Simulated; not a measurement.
# NaBiF3, PBE: a self-consistent calculation at fixed positions

Program: an electronic-structure code (development build), plane waves with its own PAW datasets. The cell is a known structure type with other elements put in, then strained and with its atoms displaced. It was generated, and needn't be a real material.

## Input

Lengths are in Å, energies in eV and positions fractional. Keys for the starting density, mixing and convergence are left out.

```yaml
crystal:
  lattice:
    - [4.007368, 0.007573, -0.066847]
    - [0.007573, 3.975765, 0.022557]
    - [-0.066847, 0.022557, 3.934747]
  atoms:
    - { symbol: Na, position: [0.497154, 0.484716, 0.494701] }
    - { symbol: Bi, position: [0.985509, 0.056333, 0.042402] }
    - { symbol: F, position: [0.543241, 0.978601, 0.015304] }
    - { symbol: F, position: [0.977666, 0.521875, 0.971591] }
    - { symbol: F, position: [0.016704, 0.011241, 0.538924] }
kpoints:
  mp_grid: { grid: [5, 5, 5], shift: [0.0, 0.5, 0.5] }
magnetization:
  spin_polarized: false
scf:
  occupations: { method: cold, width: 0.217 }
  lower_state_search: "off"
hamiltonian:
  pseudopotentials: { kind: paw }
  xc: pbe
basis:
  ecutwfc: 420
```

## Result

- Free energy: -16301.3577 eV per cell, -3260.2715 eV per atom (its zero depends on the PAW datasets)
- Energy extrapolated to zero smearing: -16301.3560 eV per cell
- Valence electrons: 45
- k-points at the start of the run: 63
- Spin: not polarised

Electrons near each atom are the smooth valence density's integral over a sphere (radii in Å: Na 1.40, Bi 1.40, F 0.96). The spheres may overlap, only waves up to 11 Å⁻¹ are summed, and the values aren't ionic charges.

| Atom | Electrons |
|---|---|
| Na 1 | 8.39 |
| Bi 2 | 14.08 |
| F 3 | 6.94 |
| F 4 | 6.91 |
| F 5 | 6.91 |

Long-wave Fourier components of the smooth valence density, as its integral over the cell times exp(-iG·r), in electrons:

| h k l | d, Å | Re | Im |
|---|---|---|---|
| 1 0 0 | 4.006 | 8.86 | 2.54 |
| 0 1 0 | 3.975 | 8.10 | -2.95 |
| 0 0 1 | 3.933 | 8.37 | -0.95 |
| 1 0 -1 | 2.855 | 8.36 | 2.44 |
| 1 1 0 | 2.828 | 8.25 | -1.47 |
| 1 -1 0 | 2.816 | 8.50 | 3.03 |
| 0 1 1 | 2.812 | 7.37 | -1.83 |
| 0 1 -1 | 2.780 | 8.67 | 1.72 |
| 1 0 1 | 2.760 | 8.65 | 4.27 |
| 1 -1 -1 | 2.325 | -14.9 | 4.38 |
| 1 1 -1 | 2.313 | -13.8 | 0.20 |
| 1 1 1 | 2.279 | -14.0 | -1.63 |
| 1 -1 1 | 2.256 | -12.6 | 2.59 |
| 2 0 0 | 2.003 | 21.1 | -0.89 |

This state isn't known to be the ground state.
